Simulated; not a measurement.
# CrKP2S7Ge, r2SCAN: a self-consistent calculation at fixed positions

Program: an electronic-structure code (development build), plane waves with its own PAW datasets. The cell is a crystal's, with a point defect. It was generated, and needn't be a real material.

## Input

Lengths are in Å, energies in eV and positions fractional. Keys for the starting density, mixing and convergence are left out.

```yaml
crystal:
  lattice:
    - [4.650997, 5.000852, 0.061749]
    - [4.439407, -4.812888, -0.006942]
    - [0.894449, -0.025424, -6.774551]
  atoms:
    - { symbol: Cr, position: [0.512643, 0.511932, 0.994675] }
    - { symbol: K, position: [0.099501, 0.91151, 0.500262] }
    - { symbol: P, position: [0.050925, 0.350613, 0.925022] }
    - { symbol: P, position: [0.655867, 0.957452, 0.085278] }
    - { symbol: S, position: [0.822692, 0.473829, 0.756811] }
    - { symbol: S, position: [0.523351, 0.179812, 0.239712] }
    - { symbol: S, position: [0.504857, 0.868275, 0.827827] }
    - { symbol: S, position: [0.142864, 0.491019, 0.183681] }
    - { symbol: S, position: [0.316124, 0.355058, 0.703046] }
    - { symbol: S, position: [0.637194, 0.689419, 0.283268] }
    - { symbol: S, position: [0.976433, 0.031969, 0.007846] }
    - { symbol: Ge, position: [0.019348, 0.367378, 0.475368] }
kpoints:
  mp_grid: { grid: [3, 3, 3], shift: [0.5, 0.0, 0.5] }
magnetization:
  spin_polarized: false
scf:
  occupations: { method: fermi_dirac }
  lower_state_search: "off"
hamiltonian:
  pseudopotentials: { kind: paw }
  xc: r2scan
basis:
  ecutwfc: 500
```

## Result

- Free energy: -17088.2005 eV per cell, -1424.0167 eV per atom (its zero depends on the PAW datasets)
- Energy extrapolated to zero smearing: -17088.0269 eV per cell
- Valence electrons: 89
- k-points at the start of the run: 14
- Spin: not polarised

Electrons near each atom are the smooth valence density's integral over a sphere (radii in Å: Cr 1.40, K 1.40, P 1.39, S 1.32, Ge 1.40). The spheres may overlap, only waves up to 11 Å⁻¹ are summed, and the values aren't ionic charges.

| Atom | Electrons |
|---|---|
| Cr 1 | 12.89 |
| K 2 | 7.81 |
| P 3 | 4.93 |
| P 4 | 5.01 |
| S 5 | 5.36 |
| S 6 | 5.34 |
| S 7 | 5.25 |
| S 8 | 5.49 |
| S 9 | 5.22 |
| S 10 | 5.34 |
| S 11 | 5.42 |
| Ge 12 | 12.91 |

Long-wave Fourier components of the smooth valence density, as its integral over the cell times exp(-iG·r), in electrons:

| h k l | d, Å | Re | Im |
|---|---|---|---|
| 1 0 0 | 6.785 | 2.55 | -1.52 |
| 0 0 1 | 6.779 | 6.90 | -2.27 |
| 0 1 0 | 6.496 | -17.5 | -8.74 |
| 1 0 1 | 5.014 | -21.3 | 8.70 |
| 0 1 1 | 4.941 | -2.62 | 2.48 |
| 1 -1 0 | 4.903 | 7.55 | 13.0 |
| 1 0 -1 | 4.604 | -25.1 | 6.64 |
| 1 1 0 | 4.506 | -3.50 | -9.67 |
| 0 1 -1 | 4.474 | -4.82 | 6.95 |
| 1 -1 -1 | 3.998 | 10.7 | 2.90 |
| 1 1 1 | 3.990 | 17.5 | 6.83 |
| 1 -1 1 | 3.948 | 14.8 | 4.77 |
| 1 1 -1 | 3.553 | 5.93 | 3.75 |
| 2 0 0 | 3.393 | 26.4 | -14.0 |

This state isn't known to be the ground state.
